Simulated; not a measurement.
# Nd, r2SCAN with spin-orbit coupling: a self-consistent calculation at fixed positions

Program: an electronic-structure code (development build), plane waves with its own PAW datasets. The cell is a known structure type with other elements put in, at an estimated volume. It was generated, and needn't be a real material.

## Input

Lengths are in Å, energies in eV and positions fractional. Keys for the starting density, mixing and convergence are left out.

```yaml
crystal:
  lattice:
    - [0.0, 3.049639, 3.049639]
    - [3.049639, 0.0, 3.049639]
    - [3.049639, 3.049639, 0.0]
  atoms:
    - { symbol: Nd, position: [0.0, 0.0, 0.0], spin: 3, spin_axis: [-0.11211, -0.5217, 0.84573] }
kpoints:
  mp_grid: { grid: [5, 5, 5], shift: [0.0, 0.0, 0.0] }
magnetization:
  noncollinear: true
  spin_orbit: true
scf:
  occupations: { method: fermi_dirac }
hamiltonian:
  pseudopotentials: { kind: paw_fr }
  xc: r2scan
basis:
  ecutwfc: 500
```

## Result

- Free energy: -7329.1067 eV per cell, -7329.1067 eV per atom (its zero depends on the PAW datasets)
- Energy extrapolated to zero smearing: -7329.0518 eV per cell
- Valence electrons: 14
- k-points at the start of the run: 63
- Spin: spinor wavefunctions
- Total spin moment of the cell: about (-0.5, -2.5, 4.0) μB

Electrons near each atom are the smooth valence density's integral over a sphere (radii in Å: Nd 1.40). The spheres may overlap, only waves up to 11 Å⁻¹ are summed, and the values aren't ionic charges. The spin moments are the program's own, under a smooth weight round each atom that overlaps its neighbours', so an atom can show some of a neighbour's spin and they needn't add up to the total.

| Atom | Electrons | Spin moment (x, y, z), μB |
|---|---|---|
| Nd 1 | 11.46 | -0.39, -1.83, 2.96 |

Long-wave Fourier components of the smooth valence density, as its integral over the cell times exp(-iG·r), in electrons:

| h k l | d, Å | Re | Im |
|---|---|---|---|
| 0 0 1 | 3.521 | 7.79 | 0.00 |
| 0 1 0 | 3.521 | 7.80 | 0.00 |
| 1 0 0 | 3.521 | 7.79 | 0.00 |
| 1 1 1 | 3.521 | 7.80 | 0.00 |
| 0 1 1 | 3.050 | 6.78 | 0.00 |
| 1 0 1 | 3.050 | 6.78 | 0.00 |
| 1 1 0 | 3.050 | 6.78 | 0.00 |
| 0 1 -1 | 2.156 | 4.03 | 0.00 |
| 1 0 -1 | 2.156 | 4.04 | 0.00 |
| 1 1 2 | 2.156 | 4.03 | 0.00 |
| 1 2 1 | 2.156 | 4.03 | 0.00 |
| 1 -1 0 | 2.156 | 4.04 | 0.00 |
| 2 1 1 | 2.156 | 4.04 | 0.00 |
| 0 1 2 | 1.839 | 2.65 | 0.00 |

This state isn't known to be the ground state. An open f shell has many self-consistent states, and a run often ends in a higher one.
